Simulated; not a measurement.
# Cr2, PBE: a self-consistent calculation at fixed positions

Program: an electronic-structure code (development build), plane waves with its own PAW datasets. The system is an isolated atom, molecule or cluster in a periodic box.

## Input

Lengths are in Å, energies in eV and positions fractional. Keys for the starting density, mixing and convergence are left out.

```yaml
crystal:
  lattice:
    - [6.675011, 0.0, 0.0]
    - [0.0, 9.186801, 0.0]
    - [0.0, 0.0, 10.56687]
  atoms:
    - { symbol: Cr, position: [0.103875, 0.746548, 0.239304] }
    - { symbol: Cr, position: [0.232786, 0.995439, 0.370768] }
kpoints:
  mp_grid: { grid: [1, 1, 1], shift: [0.0, 0.0, 0.0] }
magnetization:
  spin_polarized: false
scf:
  occupations: { method: fermi_dirac }
  lower_state_search: "off"
hamiltonian:
  pseudopotentials: { kind: paw }
  xc: pbe
basis:
  ecutwfc: 420
```

## Result

- Free energy: -6741.7747 eV per cell, -3370.8874 eV per atom (its zero depends on the PAW datasets)
- Energy extrapolated to zero smearing: -6741.4074 eV per cell
- Valence electrons: 28
- k-points at the start of the run: 1
- Spin: not polarised

Electrons near each atom are the smooth valence density's integral over a sphere (radii in Å: Cr 1.40). The spheres may overlap, only waves up to 11 Å⁻¹ are summed, and the values aren't ionic charges.

| Atom | Electrons |
|---|---|
| Cr 1 | 12.67 |
| Cr 2 | 12.67 |

Long-wave Fourier components of the smooth valence density, as its integral over the cell times exp(-iG·r), in electrons:

| h k l | d, Å | Re | Im |
|---|---|---|---|
| 0 0 1 | 10.567 | -8.34 | -23.2 |
| 0 1 0 | 9.187 | 13.1 | 13.8 |
| 0 1 1 | 6.933 | 4.38 | -8.73 |
| 0 1 -1 | 6.933 | -21.7 | 9.56 |
| 1 0 0 | 6.675 | 11.4 | -20.2 |
| 1 0 1 | 5.643 | -16.5 | -2.80 |
| 1 0 -1 | 5.643 | 15.8 | 18.4 |
| 1 1 0 | 5.400 | 9.06 | -2.28 |
| 1 -1 0 | 5.400 | -6.54 | -21.4 |
| 0 0 2 | 5.283 | -12.6 | 10.5 |
| 1 1 1 | 4.809 | 0.10 | 0.15 |
| 1 1 -1 | 4.809 | -1.65 | 16.7 |
| 1 -1 1 | 4.809 | -18.6 | 13.9 |
| 1 -1 -1 | 4.809 | 16.5 | 0.80 |

This state isn't known to be the ground state.
